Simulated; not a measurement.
# Sr2NBr, r2SCAN0: a self-consistent calculation at fixed positions

Program: an electronic-structure code (development build), plane waves with its own PAW datasets. The cell matches entry 1528372 of the Crystallography Open Database, at 0.972 times its volume per atom.

## Input

Lengths are in Å, energies in eV and positions fractional. Keys for the starting density, mixing and convergence are left out.

```yaml
crystal:
  lattice:
    - [3.89525, 0.0, 0.0]
    - [-1.947625, 3.373387, 0.0]
    - [0.0, -2.248921, 7.210561]
  atoms:
    - { symbol: Sr, position: [0.2277, 0.4554, 0.6831] }
    - { symbol: Sr, position: [0.7723, 0.5446, 0.3169] }
    - { symbol: "N", position: [0.5, 0.0, 0.5] }
    - { symbol: Br, position: [0.0, 0.0, 0.0] }
kpoints:
  mp_grid: { grid: [3, 3, 2], shift: [0, 0, 0] }
magnetization:
  spin_polarized: false
scf:
  occupations: { method: cold, width: 0.1968 }
hamiltonian:
  pseudopotentials: { kind: paw }
  xc: r2scan0
basis:
  ecutwfc: 500
```

## Result

The hybrid ran on the mesh above. Its free energy and density were then corrected to a 5×6×3 mesh, by adding the change that an r2SCAN run showed between the two meshes.

- Free energy: -10292.5825 eV per cell, -2573.1456 eV per atom (its zero depends on the PAW datasets)
- Valence electrons: 32
- k-points at the start of the run: 8
- Spin: not polarised

Electrons near each atom are the smooth valence density's integral over a sphere (radii in Å: Sr 1.40, N 1.02, Br 1.40). The spheres may overlap, only waves up to 11 Å⁻¹ are summed, and the values aren't ionic charges.

| Atom | Electrons |
|---|---|
| Sr 1 | 8.12 |
| Sr 2 | 8.12 |
| N 3 | 4.75 |
| Br 4 | 6.19 |

Long-wave Fourier components of the smooth valence density, as its integral over the cell times exp(-iG·r), in electrons:

| h k l | d, Å | Re | Im |
|---|---|---|---|
| 0 0 1 | 7.211 | -5.84 | 0.00 |
| 0 0 2 | 3.605 | 0.55 | 0.00 |
| 1 0 0 | 3.333 | 0.92 | 0.00 |
| 1 -1 0 | 3.333 | 0.92 | 0.00 |
| 0 1 -1 | 3.333 | 0.92 | 0.00 |
| 0 1 0 | 3.220 | -2.58 | 0.00 |
| 1 0 -1 | 3.220 | -2.58 | 0.00 |
| 1 -1 1 | 3.220 | -2.58 | 0.00 |
| 0 1 -2 | 2.862 | 13.6 | 0.00 |
| 1 0 1 | 2.862 | 13.6 | 0.00 |
| 1 -1 -1 | 2.862 | 13.6 | 0.00 |
| 0 1 1 | 2.660 | 4.22 | 0.00 |
| 1 0 -2 | 2.660 | 4.22 | 0.00 |
| 1 -1 2 | 2.660 | 4.22 | 0.00 |

This state isn't known to be the ground state.
